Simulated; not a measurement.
# Mn2S4Cs4, RPBE with spin-orbit coupling: a self-consistent calculation at fixed positions

Program: an electronic-structure code (development build), plane waves with its own PAW datasets. The cell is a known structure type with other elements put in, at an estimated volume. It was generated, and needn't be a real material.

## Input

Lengths are in Å, energies in eV and positions fractional. Keys for the starting density, mixing and convergence are left out.

```yaml
crystal:
  lattice:
    - [0.0, 0.0, 6.504873]
    - [7.385619, 0.0, 0.0]
    - [3.69281, 6.969576, -3.252436]
  atoms:
    - { symbol: Mn, position: [0.25, 0.0, 0.0] }
    - { symbol: Mn, position: [0.75, 0.0, 0.0] }
    - { symbol: S, position: [0.90209, 0.27841, 0.80418] }
    - { symbol: S, position: [0.09791, 0.72159, 0.19582] }
    - { symbol: S, position: [0.59791, 0.08259, 0.19582] }
    - { symbol: S, position: [0.40209, 0.91741, 0.80418] }
    - { symbol: Cs, position: [0.14886, 0.19093, 0.29772] }
    - { symbol: Cs, position: [0.85114, 0.80907, 0.70228] }
    - { symbol: Cs, position: [0.35114, 0.48865, 0.70228] }
    - { symbol: Cs, position: [0.64886, 0.51135, 0.29772] }
kpoints:
  mp_grid: { grid: [3, 3, 3], shift: [0.0, 0.0, 0.5] }
magnetization:
  noncollinear: true
  spin_orbit: true
scf:
  occupations: { method: fermi_dirac, width: 0.0326 }
hamiltonian:
  pseudopotentials: { kind: paw_fr }
  xc: rpbe
basis:
  ecutwfc: 420
```

## Result

- Free energy: -34172.8121 eV per cell, -3417.2812 eV per atom (its zero depends on the PAW datasets)
- Energy extrapolated to zero smearing: -34172.7801 eV per cell
- Valence electrons: 90
- k-points at the start of the run: 27 (the crystal's symmetry wasn't imposed)
- Spin: spinor wavefunctions, with every site's spin moment under 0.01 μB

Electrons near each atom are the smooth valence density's integral over a sphere (radii in Å: Mn 1.40, S 1.32, Cs 1.40). The spheres may overlap, only waves up to 11 Å⁻¹ are summed, and the values aren't ionic charges.

| Atom | Electrons |
|---|---|
| Mn 1 | 14.14 |
| Mn 2 | 14.14 |
| S 3 | 5.26 |
| S 4 | 5.26 |
| S 5 | 5.26 |
| S 6 | 5.26 |
| Cs 7 | 6.72 |
| Cs 8 | 6.72 |
| Cs 9 | 6.72 |
| Cs 10 | 6.72 |

Long-wave Fourier components of the smooth valence density, as its integral over the cell times exp(-iG·r), in electrons:

| h k l | d, Å | Re | Im |
|---|---|---|---|
| 0 0 1 | 6.970 | 26.5 | 0.00 |
| 0 1 1 | 6.526 | 25.9 | 0.00 |
| 0 1 0 | 6.526 | 25.9 | 0.00 |
| 1 1 1 | 3.998 | -1.68 | 0.00 |
| 1 -1 0 | 3.998 | 1.68 | 0.00 |
| 1 -1 -2 | 3.998 | -1.68 | 0.00 |
| 1 1 -1 | 3.998 | 1.68 | 0.00 |
| 0 1 2 | 3.933 | 31.1 | 0.00 |
| 0 1 -1 | 3.933 | 31.1 | 0.00 |
| 0 2 1 | 3.693 | 6.43 | 0.00 |
| 0 0 2 | 3.485 | -1.03 | 0.00 |
| 0 2 2 | 3.263 | 20.7 | 0.00 |
| 0 2 0 | 3.263 | 20.7 | 0.00 |
| 2 0 -1 | 3.252 | 4.43 | 0.00 |

A later search on this cell and these settings reached a state 537 meV per atom lower, so the state above isn't the ground state.
